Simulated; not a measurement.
# NaClF4, PBE: a self-consistent calculation at fixed positions

Program: an electronic-structure code (development build), plane waves with its own PAW datasets. The cell is a known structure type with other elements put in, then strained and with its atoms displaced. It was generated, and needn't be a real material.

## Input

Lengths are in Å, energies in eV and positions fractional. Keys for the starting density, mixing and convergence are left out.

```yaml
crystal:
  lattice:
    - [0.005012, 3.763562, 3.730273]
    - [3.794365, -0.093562, 3.828847]
    - [3.728574, 3.796345, -0.027771]
  atoms:
    - { symbol: Na, position: [0.495004, 0.487116, 0.496911] }
    - { symbol: Cl, position: [0.008614, 0.986296, 0.996686] }
    - { symbol: F, position: [0.141219, 0.126275, 0.129076] }
    - { symbol: F, position: [0.6063, 0.125711, 0.14076] }
    - { symbol: F, position: [0.115567, 0.137196, 0.617624] }
    - { symbol: F, position: [0.137967, 0.611019, 0.137711] }
kpoints:
  mp_grid: { grid: [4, 4, 4], shift: [0.5, 0.0, 0.0] }
magnetization:
  spin_polarized: false
scf:
  occupations: { method: fermi_dirac }
  lower_state_search: "off"
hamiltonian:
  pseudopotentials: { kind: paw }
  xc: pbe
basis:
  ecutwfc: 420
```

## Result

- Free energy: -5789.5151 eV per cell, -964.9192 eV per atom (its zero depends on the PAW datasets)
- Energy extrapolated to zero smearing: -5789.4296 eV per cell
- Valence electrons: 44
- k-points at the start of the run: 32
- Spin: not polarised

Electrons near each atom are the smooth valence density's integral over a sphere (radii in Å: Na 1.40, Cl 1.28, F 0.96). The spheres may overlap, only waves up to 11 Å⁻¹ are summed, and the values aren't ionic charges.

| Atom | Electrons |
|---|---|
| Na 1 | 8.02 |
| Cl 2 | 7.43 |
| F 3 | 6.70 |
| F 4 | 6.70 |
| F 5 | 6.73 |
| F 6 | 6.72 |

Long-wave Fourier components of the smooth valence density, as its integral over the cell times exp(-iG·r), in electrons:

| h k l | d, Å | Re | Im |
|---|---|---|---|
| 0 1 0 | 4.478 | 5.55 | -9.96 |
| 0 0 1 | 4.375 | 5.11 | -10.1 |
| 1 1 1 | 4.335 | 5.71 | 8.67 |
| 1 0 0 | 4.327 | 5.02 | -10.4 |
| 1 0 1 | 3.825 | 8.88 | 0.30 |
| 1 1 0 | 3.791 | 9.78 | 0.97 |
| 0 1 1 | 3.758 | 10.5 | 1.23 |
| 0 1 -1 | 2.738 | 9.42 | 0.95 |
| 1 -1 0 | 2.702 | 9.08 | -0.29 |
| 1 2 1 | 2.694 | 8.84 | 2.24 |
| 1 1 2 | 2.660 | 8.82 | 0.43 |
| 2 1 1 | 2.649 | 8.80 | 1.24 |
| 1 0 -1 | 2.645 | 8.98 | -1.70 |
| 1 -1 1 | 2.336 | -10.3 | 6.04 |

This state isn't known to be the ground state.
